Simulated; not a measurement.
# TiKSe2, PBE: a self-consistent calculation at fixed positions

Program: an electronic-structure code (development build), plane waves with its own PAW datasets. The cell is a known structure type with other elements put in, then strained and with its atoms displaced. It was generated, and needn't be a real material.

## Input

Lengths are in Å, energies in eV and positions fractional. Keys for the starting density, mixing and convergence are left out.

```yaml
crystal:
  lattice:
    - [1.861377, 3.234356, 0.037519]
    - [-1.822869, 3.212124, -0.008016]
    - [-1.74566, 1.096978, 7.516459]
  atoms:
    - { symbol: Ti, position: [0.982907, 0.95726, 0.005759] }
    - { symbol: K, position: [0.593431, 0.937335, 0.516188] }
    - { symbol: Se, position: [0.19835, 0.445061, 0.846282] }
    - { symbol: Se, position: [0.694161, 0.541134, 0.193984] }
kpoints:
  mp_grid: { grid: [6, 6, 3], shift: [0.0, 0.0, 0.5] }
magnetization:
  spin_polarized: false
scf:
  occupations: { method: fermi_dirac }
  lower_state_search: "off"
hamiltonian:
  pseudopotentials: { kind: paw }
  xc: pbe
basis:
  ecutwfc: 420
```

## Result

- Free energy: -14979.4980 eV per cell, -3744.8745 eV per atom (its zero depends on the PAW datasets)
- Energy extrapolated to zero smearing: -14979.4458 eV per cell
- Valence electrons: 53
- k-points at the start of the run: 56
- Spin: not polarised

Electrons near each atom are the smooth valence density's integral over a sphere (radii in Å: Ti 1.40, K 1.40, Se 1.40). The spheres may overlap, only waves up to 11 Å⁻¹ are summed, and the values aren't ionic charges.

| Atom | Electrons |
|---|---|
| Ti 1 | 11.19 |
| K 2 | 7.89 |
| Se 3 | 15.36 |
| Se 4 | 15.21 |

Long-wave Fourier components of the smooth valence density, as its integral over the cell times exp(-iG·r), in electrons:

| h k l | d, Å | Re | Im |
|---|---|---|---|
| 0 0 1 | 7.532 | 16.7 | -1.35 |
| 0 0 2 | 3.766 | 0.30 | 1.79 |
| 1 0 0 | 3.194 | 2.89 | 3.68 |
| 1 1 0 | 3.187 | -4.13 | 1.44 |
| 0 1 1 | 3.143 | -1.63 | 0.57 |
| 1 1 1 | 3.107 | -9.23 | -4.55 |
| 0 1 0 | 3.076 | -9.29 | 3.07 |
| 1 0 -1 | 3.071 | -5.81 | -10.3 |
| 1 0 1 | 2.825 | 28.7 | 1.32 |
| 1 1 -1 | 2.789 | 24.1 | 9.62 |
| 0 1 2 | 2.753 | 27.2 | -1.20 |
| 1 1 2 | 2.635 | -10.1 | 2.10 |
| 0 1 -1 | 2.622 | -11.4 | -2.46 |
| 1 0 -2 | 2.588 | -10.9 | -6.10 |

This state isn't known to be the ground state.
